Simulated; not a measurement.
# Te2OsSc6, a composed functional: a self-consistent calculation at fixed positions

Program: an electronic-structure code (development build), plane waves with its own PAW datasets. The cell is disordered. It was generated, and needn't be a real material.

## Input

Lengths are in Å, energies in eV and positions fractional. Keys for the starting density, mixing and convergence are left out.

```yaml
crystal:
  lattice:
    - [6.267409, 0.886933, -0.63181]
    - [1.506989, 6.111224, 0.784829]
    - [1.268398, 0.06465, 5.752715]
  atoms:
    - { symbol: Te, position: [0.171187, 0.60753, 0.219087] }
    - { symbol: Te, position: [0.701867, 0.7997, 0.047518] }
    - { symbol: Os, position: [0.624305, 0.408512, 0.213904] }
    - { symbol: Sc, position: [0.31936, 0.6832, 0.744442] }
    - { symbol: Sc, position: [0.897872, 0.604168, 0.639058] }
    - { symbol: Sc, position: [0.512903, 0.05359, 0.528193] }
    - { symbol: Sc, position: [0.325396, 0.214713, 0.991054] }
    - { symbol: Sc, position: [0.026295, 0.038867, 0.378434] }
    - { symbol: Sc, position: [0.909256, 0.132083, 0.87477] }
kpoints:
  mp_grid: { grid: [3, 3, 3], shift: [0.0, 0.0, 0.0] }
magnetization:
  spin_polarized: false
scf:
  occupations: { method: fermi_dirac }
  lower_state_search: "off"
hamiltonian:
  pseudopotentials: { kind: paw }
  xc: { exchange: r2scan, correlation: pbe }
basis:
  ecutwfc: 500
```

## Result

- Free energy: -38226.5073 eV per cell, -4247.3897 eV per atom (its zero depends on the PAW datasets)
- Energy extrapolated to zero smearing: -38226.3560 eV per cell
- Valence electrons: 114
- k-points at the start of the run: 14
- Spin: not polarised

Electrons near each atom are the smooth valence density's integral over a sphere (radii in Å: Te 1.40, Os 1.40, Sc 1.40). The spheres may overlap, only waves up to 11 Å⁻¹ are summed, and the values aren't ionic charges.

| Atom | Electrons |
|---|---|
| Te 1 | 14.32 |
| Te 2 | 14.28 |
| Os 3 | 14.66 |
| Sc 4 | 9.44 |
| Sc 5 | 9.49 |
| Sc 6 | 9.42 |
| Sc 7 | 9.52 |
| Sc 8 | 9.52 |
| Sc 9 | 9.48 |

Long-wave Fourier components of the smooth valence density, as its integral over the cell times exp(-iG·r), in electrons:

| h k l | d, Å | Re | Im |
|---|---|---|---|
| 1 0 0 | 5.935 | -0.36 | 3.88 |
| 0 1 0 | 5.858 | -3.14 | 6.84 |
| 0 0 1 | 5.783 | 12.5 | -12.1 |
| 1 1 0 | 5.143 | 2.28 | 10.2 |
| 0 1 1 | 4.469 | -7.21 | 9.31 |
| 1 0 1 | 4.263 | -3.75 | 7.35 |
| 1 1 1 | 4.246 | 3.85 | -8.19 |
| 1 0 -1 | 4.030 | -6.07 | 1.09 |
| 0 1 -1 | 3.835 | -0.76 | -9.58 |
| 1 -1 0 | 3.598 | 1.39 | -0.47 |
| 1 1 -1 | 3.537 | -10.6 | 9.66 |
| 1 -1 -1 | 3.139 | 22.2 | 15.0 |
| 2 1 0 | 3.112 | 20.0 | -7.53 |
| 1 2 0 | 3.079 | -12.8 | -15.9 |

This state isn't known to be the ground state.
